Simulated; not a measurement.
# Rh3LaO, a composed functional: a self-consistent calculation at fixed positions

Program: an electronic-structure code (development build), plane waves with its own PAW datasets. The cell is a known structure type with other elements put in, at an estimated volume. It was generated, and needn't be a real material.

## Input

Lengths are in Å, energies in eV and positions fractional. Keys for the starting density, mixing and convergence are left out.

```yaml
crystal:
  lattice:
    - [4.239042, 0.0, 0.0]
    - [0.0, 4.239042, 0.0]
    - [0.0, 0.0, 4.239042]
  atoms:
    - { symbol: Rh, position: [0.0, 0.5, 0.5] }
    - { symbol: Rh, position: [0.5, 0.0, 0.5] }
    - { symbol: Rh, position: [0.5, 0.5, 0.0] }
    - { symbol: La, position: [0.0, 0.0, 0.0] }
    - { symbol: O, position: [0.5, 0.5, 0.5] }
kpoints:
  mp_grid: { grid: [3, 3, 3], shift: [0, 0, 0] }
magnetization:
  spin_polarized: false
scf:
  occupations: { method: fermi_dirac, width: 0.0273 }
hamiltonian:
  pseudopotentials: { kind: paw }
  xc:
    exchange: pbe
    correlation: pbe
    exx: { coeff: 0.377, omega: 0.306 }
basis:
  ecutwfc: 420
```

## Result

The hybrid ran on the mesh above. Its free energy and density were then corrected to a 4×4×4 mesh, by adding the change that a PBE run showed between the two meshes.

- Free energy: -26041.2461 eV per cell, -5208.2492 eV per atom (its zero depends on the PAW datasets)
- Valence electrons: 68
- k-points at the start of the run: 4
- Spin: not polarised

Electrons near each atom are the smooth valence density's integral over a sphere (radii in Å: Rh 1.40, La 1.40, O 0.95). The spheres may overlap, only waves up to 11 Å⁻¹ are summed, and the values aren't ionic charges.

| Atom | Electrons |
|---|---|
| Rh 1 | 16.40 |
| Rh 2 | 16.40 |
| Rh 3 | 16.40 |
| La 4 | 8.31 |
| O 5 | 5.75 |

Long-wave Fourier components of the smooth valence density, as its integral over the cell times exp(-iG·r), in electrons:

| h k l | d, Å | Re | Im |
|---|---|---|---|
| 0 0 1 | 4.239 | -12.0 | 0.00 |
| 0 1 0 | 4.239 | -12.0 | 0.00 |
| 1 0 0 | 4.239 | -12.0 | 0.00 |
| 0 1 1 | 2.998 | -2.61 | 0.00 |
| 0 1 -1 | 2.998 | -2.61 | 0.00 |
| 1 0 1 | 2.998 | -2.61 | 0.00 |
| 1 0 -1 | 2.998 | -2.61 | 0.00 |
| 1 1 0 | 2.998 | -2.61 | 0.00 |
| 1 -1 0 | 2.998 | -2.61 | 0.00 |
| 1 1 1 | 2.447 | 25.2 | 0.00 |
| 1 1 -1 | 2.447 | 25.2 | 0.00 |
| 1 -1 1 | 2.447 | 25.2 | 0.00 |
| 1 -1 -1 | 2.447 | 25.2 | 0.00 |
| 0 0 2 | 2.119 | 26.9 | 0.00 |

This state isn't known to be the ground state.
